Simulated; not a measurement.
# Sm2Sn2Li2, a composed functional: a self-consistent calculation at fixed positions

Program: an electronic-structure code (development build), plane waves with its own PAW datasets. The cell is a known structure type with other elements put in, then strained and with its atoms displaced. It was generated, and needn't be a real material.

## Input

Lengths are in Å, energies in eV and positions fractional. Keys for the starting density, mixing and convergence are left out.

```yaml
crystal:
  lattice:
    - [4.844856, -0.011705, 0.009137]
    - [-0.011705, 4.889911, 0.027716]
    - [0.013169, 0.039948, 6.999138]
  atoms:
    - { symbol: Sm, position: [0.99286, 0.998668, 0.00696] }
    - { symbol: Sm, position: [0.516492, 0.496773, 0.987911] }
    - { symbol: Sn, position: [0.987948, 0.492633, 0.759138] }
    - { symbol: Sn, position: [0.512417, 0.00564, 0.230838] }
    - { symbol: Li, position: [0.003479, 0.997222, 0.494715] }
    - { symbol: Li, position: [0.524742, 0.507938, 0.487774] }
kpoints:
  mp_grid: { grid: [4, 4, 3], shift: [0.5, 0.0, 0.5] }
magnetization:
  spin_polarized: false
scf:
  occupations: { method: fermi_dirac, width: 0.1442 }
  lower_state_search: "off"
hamiltonian:
  pseudopotentials: { kind: paw }
  xc: { exchange: { slater: 0.4, b88: 0.6 }, correlation: pbe }
basis:
  ecutwfc: 420
```

## Result

- Free energy: -28618.1200 eV per cell, -4769.6867 eV per atom (its zero depends on the PAW datasets)
- Energy extrapolated to zero smearing: -28616.8957 eV per cell
- Valence electrons: 66
- k-points at the start of the run: 24
- Spin: not polarised

Electrons near each atom are the smooth valence density's integral over a sphere (radii in Å: Sm 1.40, Sn 1.40, Li 1.40). The spheres may overlap, only waves up to 11 Å⁻¹ are summed, and the values aren't ionic charges.

| Atom | Electrons |
|---|---|
| Sm 1 | 13.86 |
| Sm 2 | 13.87 |
| Sn 3 | 12.50 |
| Sn 4 | 12.52 |
| Li 5 | 2.46 |
| Li 6 | 2.47 |

Long-wave Fourier components of the smooth valence density, as its integral over the cell times exp(-iG·r), in electrons:

| h k l | d, Å | Re | Im |
|---|---|---|---|
| 0 0 1 | 6.999 | 24.8 | 0.23 |
| 0 1 0 | 4.890 | 0.01 | -0.93 |
| 1 0 0 | 4.845 | 0.08 | 3.87 |
| 0 1 1 | 4.030 | 0.80 | -21.8 |
| 1 0 1 | 3.991 | -0.63 | 20.3 |
| 0 1 -1 | 3.987 | 0.51 | 20.9 |
| 1 0 -1 | 3.976 | -0.56 | -17.3 |
| 0 0 2 | 3.499 | 5.32 | -0.09 |
| 1 -1 0 | 3.450 | 5.03 | -1.02 |
| 1 1 0 | 3.433 | 5.13 | -0.78 |
| 1 -1 -1 | 3.101 | 11.8 | -0.51 |
| 1 1 1 | 3.095 | 14.6 | 0.22 |
| 1 -1 1 | 3.088 | 13.2 | -0.45 |
| 1 1 -1 | 3.069 | 10.4 | 0.13 |

This state isn't known to be the ground state.
